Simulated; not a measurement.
# PrO3Ba, PBE: a self-consistent calculation at fixed positions

Program: an electronic-structure code (development build), plane waves with its own PAW datasets. The cell is a known structure type with other elements put in, at an estimated volume. It was generated, and needn't be a real material.

## Input

Lengths are in Å, energies in eV and positions fractional. Keys for the starting density, mixing and convergence are left out.

```yaml
crystal:
  lattice:
    - [4.4900123, 0.0, 0.0]
    - [0.0, 4.4900123, 0.0]
    - [0.0, 0.0, 4.4900123]
  atoms:
    - { symbol: Pr, position: [0.0, 0.0, 0.0], spin: 1.0 }
    - { symbol: O, position: [0.5, 0.0, 0.0] }
    - { symbol: O, position: [0.0, 0.5, 0.0] }
    - { symbol: O, position: [0.0, 0.0, 0.5] }
    - { symbol: Ba, position: [0.5, 0.5, 0.5] }
kpoints:
  mp_grid: { grid: [4, 4, 4], shift: [0.5, 0.5, 0.5] }
magnetization:
  spin_polarized: true
scf:
  occupations: { method: gaussian, width: 0.0637 }
hamiltonian:
  pseudopotentials: { kind: paw }
  xc: pbe
basis:
  ecutwfc: 420
```

## Result

- Free energy: -14594.1806 eV per cell, -2918.8361 eV per atom (its zero depends on the PAW datasets)
- Energy extrapolated to zero smearing: -14594.1806 eV per cell
- Valence electrons: 41
- k-points at the start of the run: 4
- Spin: collinear
- Total spin moment of the cell: about 1.0 μB

Electrons near each atom are the smooth valence density's integral over a sphere (radii in Å: Pr 1.40, O 0.95, Ba 1.40). The spheres may overlap, only waves up to 11 Å⁻¹ are summed, and the values aren't ionic charges. The spin moments are the program's own, from other spheres that don't overlap.

| Atom | Electrons | Spin moment, μB |
|---|---|---|
| Pr 1 | 10.70 | 1.07 |
| O 2 | 5.62 | -0.05 |
| O 3 | 5.62 | -0.05 |
| O 4 | 5.62 | -0.05 |
| Ba 5 | 7.28 | 0.00 |

Long-wave Fourier components of the smooth valence density, as the integral over the cell of the density times exp(-iG·r), in electrons:

| h k l | d, Å | Re | Im |
|---|---|---|---|
| 0 0 1 | 4.490 | 8.14 | 0.00 |
| 0 1 0 | 4.490 | 8.14 | 0.00 |
| 1 0 0 | 4.490 | 8.14 | 0.00 |
| 0 1 1 | 3.175 | 5.08 | 0.00 |
| 0 1 -1 | 3.175 | 5.08 | 0.00 |
| 1 0 1 | 3.175 | 5.08 | 0.00 |
| 1 0 -1 | 3.175 | 5.08 | 0.00 |
| 1 1 0 | 3.175 | 5.08 | 0.00 |
| 1 -1 0 | 3.175 | 5.08 | 0.00 |
| 1 1 1 | 2.592 | -10.3 | 0.00 |
| 1 1 -1 | 2.592 | -10.3 | 0.00 |
| 1 -1 1 | 2.592 | -10.3 | 0.00 |
| 1 -1 -1 | 2.592 | -10.3 | 0.00 |
| 0 0 2 | 2.245 | 15.4 | 0.00 |

This state isn't known to be the ground state. An open f shell has many self-consistent states, and a run often ends in a higher one.
